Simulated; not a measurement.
# Na4KP2, a composed functional: a self-consistent calculation at fixed positions

Program: an electronic-structure code (development build), plane waves with its own PAW datasets. The cell is a known structure type with other elements put in, then strained and with its atoms displaced. It was generated, and needn't be a real material.

## Input

Lengths are in Å, energies in eV and positions fractional. Keys for the starting density, mixing and convergence are left out.

```yaml
crystal:
  lattice:
    - [4.946264, -0.145644, -0.093309]
    - [-2.599264, 4.550051, 0.054718]
    - [-0.073956, -2.969045, 8.736445]
  atoms:
    - { symbol: Na, position: [0.18636, 0.410307, 0.62651] }
    - { symbol: Na, position: [0.805348, 0.605477, 0.388374] }
    - { symbol: K, position: [0.975765, 0.967084, 0.001509] }
    - { symbol: P, position: [0.113064, 0.184136, 0.275246] }
    - { symbol: P, position: [0.914738, 0.803049, 0.725256] }
    - { symbol: Na, position: [0.36735, 0.774039, 0.199714] }
    - { symbol: Na, position: [0.592753, 0.191805, 0.797447] }
kpoints:
  mp_grid: { grid: [4, 4, 2], shift: [0.5, 0.5, 0.5] }
magnetization:
  spin_polarized: false
scf:
  occupations: { method: fermi_dirac }
  lower_state_search: "off"
hamiltonian:
  pseudopotentials: { kind: paw }
  xc:
    exchange: { pbe: { weight: 1.0, kappa: 0.714, mu: 0.2793 } }
    correlation: pbesol
basis:
  ecutwfc: 420
```

## Result

- Free energy: -9065.0022 eV per cell, -1295.0003 eV per atom (its zero depends on the PAW datasets)
- Energy extrapolated to zero smearing: -9064.9580 eV per cell
- Valence electrons: 55
- k-points at the start of the run: 16
- Spin: not polarised

Electrons near each atom are the smooth valence density's integral over a sphere (radii in Å: Na 1.40, K 1.40, P 1.39). The spheres may overlap, only waves up to 11 Å⁻¹ are summed, and the values aren't ionic charges.

| Atom | Electrons |
|---|---|
| Na 1 | 8.26 |
| Na 2 | 8.27 |
| K 3 | 8.19 |
| P 4 | 4.36 |
| P 5 | 4.38 |
| Na 6 | 8.28 |
| Na 7 | 8.30 |

Long-wave Fourier components of the smooth valence density, as its integral over the cell times exp(-iG·r), in electrons:

| h k l | d, Å | Re | Im |
|---|---|---|---|
| 0 0 1 | 8.737 | -0.70 | 0.55 |
| 0 1 -1 | 4.406 | 2.78 | 0.39 |
| 1 -1 0 | 4.394 | 3.37 | -1.06 |
| 0 0 2 | 4.369 | -11.4 | -0.43 |
| 0 1 0 | 4.235 | 0.28 | 2.42 |
| 1 -1 1 | 4.156 | 0.89 | -0.97 |
| 1 0 0 | 4.148 | 5.64 | -0.76 |
| 1 0 -1 | 4.054 | 1.41 | 0.45 |
| 1 -1 -1 | 3.730 | -2.00 | 0.94 |
| 0 1 -2 | 3.690 | -1.14 | 0.51 |
| 1 0 1 | 3.500 | -4.40 | -0.58 |
| 0 1 1 | 3.405 | 28.5 | 1.19 |
| 1 0 -2 | 3.338 | 28.0 | 4.35 |
| 1 -1 2 | 3.329 | 28.7 | 0.41 |

This state isn't known to be the ground state.
